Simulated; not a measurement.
# Rb4Ga4H8, LDA: a self-consistent calculation at fixed positions

Program: an electronic-structure code (development build), plane waves with its own PAW datasets. The cell matches entry 4106786 of the Crystallography Open Database, at 1.039 times its volume per atom.

## Input

Lengths are in Å, energies in eV and positions fractional. Keys for the starting density, mixing and convergence are left out.

```yaml
crystal:
  lattice:
    - [7.548526, 0.0, 0.0]
    - [0.0, 4.540904, 0.0]
    - [0.0, 0.0, 9.668181]
  atoms:
    - { symbol: Rb, position: [0.3828, 0.25, 0.1734] }
    - { symbol: Rb, position: [0.1172, 0.75, 0.6734] }
    - { symbol: Rb, position: [0.8828, 0.25, 0.3266] }
    - { symbol: Rb, position: [0.6172, 0.75, 0.8266] }
    - { symbol: Ga, position: [0.4365, 0.25, 0.5351] }
    - { symbol: Ga, position: [0.0635, 0.75, 0.0351] }
    - { symbol: Ga, position: [0.9365, 0.25, 0.9649] }
    - { symbol: Ga, position: [0.5635, 0.75, 0.4649] }
    - { symbol: H, position: [0.2229, 0.25, 0.4822] }
    - { symbol: H, position: [0.2771, 0.75, 0.9822] }
    - { symbol: H, position: [0.7229, 0.25, 0.0178] }
    - { symbol: H, position: [0.7771, 0.75, 0.5178] }
    - { symbol: H, position: [0.1044, 0.75, 0.2056] }
    - { symbol: H, position: [0.3956, 0.25, 0.7056] }
    - { symbol: H, position: [0.6044, 0.75, 0.2944] }
    - { symbol: H, position: [0.8956, 0.25, 0.7944] }
kpoints:
  mp_grid: { grid: [3, 4, 2], shift: [0.5, 0.0, 0.0] }
magnetization:
  spin_polarized: false
scf:
  occupations: { method: fermi_dirac, width: 0.0869 }
  lower_state_search: "off"
hamiltonian:
  pseudopotentials: { kind: paw }
  xc: lda
basis:
  ecutwfc: 420
```

## Result

- Free energy: -27639.4844 eV per cell, -1727.4678 eV per atom (its zero depends on the PAW datasets)
- Energy extrapolated to zero smearing: -27639.4840 eV per cell
- Valence electrons: 96
- k-points at the start of the run: 12
- Spin: not polarised

Electrons near each atom are the smooth valence density's integral over a sphere (radii in Å: Rb 1.40, Ga 1.40, H 0.66). The spheres may overlap, only waves up to 11 Å⁻¹ are summed, and the values aren't ionic charges.

| Atom | Electrons |
|---|---|
| Rb 1 | 7.43 |
| Rb 2 | 7.43 |
| Rb 3 | 7.43 |
| Rb 4 | 7.43 |
| Ga 5 | 12.28 |
| Ga 6 | 12.28 |
| Ga 7 | 12.28 |
| Ga 8 | 12.28 |
| H 9 | 0.63 |
| H 10 | 0.63 |
| H 11 | 0.63 |
| H 12 | 0.63 |
| H 13 | 0.63 |
| H 14 | 0.63 |
| H 15 | 0.63 |
| H 16 | 0.63 |

Long-wave Fourier components of the smooth valence density, as its integral over the cell times exp(-iG·r), in electrons:

| h k l | d, Å | Re | Im |
|---|---|---|---|
| 1 0 1 | 5.950 | 32.7 | 0.00 |
| 1 0 -1 | 5.950 | 32.7 | 0.00 |
| 0 0 2 | 4.834 | 26.3 | 0.00 |
| 0 1 1 | 4.110 | -8.04 | 0.00 |
| 0 1 -1 | 4.110 | 8.04 | 0.00 |
| 1 0 2 | 4.071 | -19.8 | 0.00 |
| 1 0 -2 | 4.071 | 19.8 | 0.00 |
| 2 0 0 | 3.774 | 28.2 | 0.00 |
| 1 1 1 | 3.610 | 12.5 | 0.00 |
| 1 1 -1 | 3.610 | 12.5 | 0.00 |
| 1 -1 1 | 3.610 | -12.5 | 0.00 |
| 1 -1 -1 | 3.610 | -12.5 | 0.00 |
| 2 0 1 | 3.516 | 8.28 | 0.00 |
| 2 0 -1 | 3.516 | -8.28 | 0.00 |

This state isn't known to be the ground state.
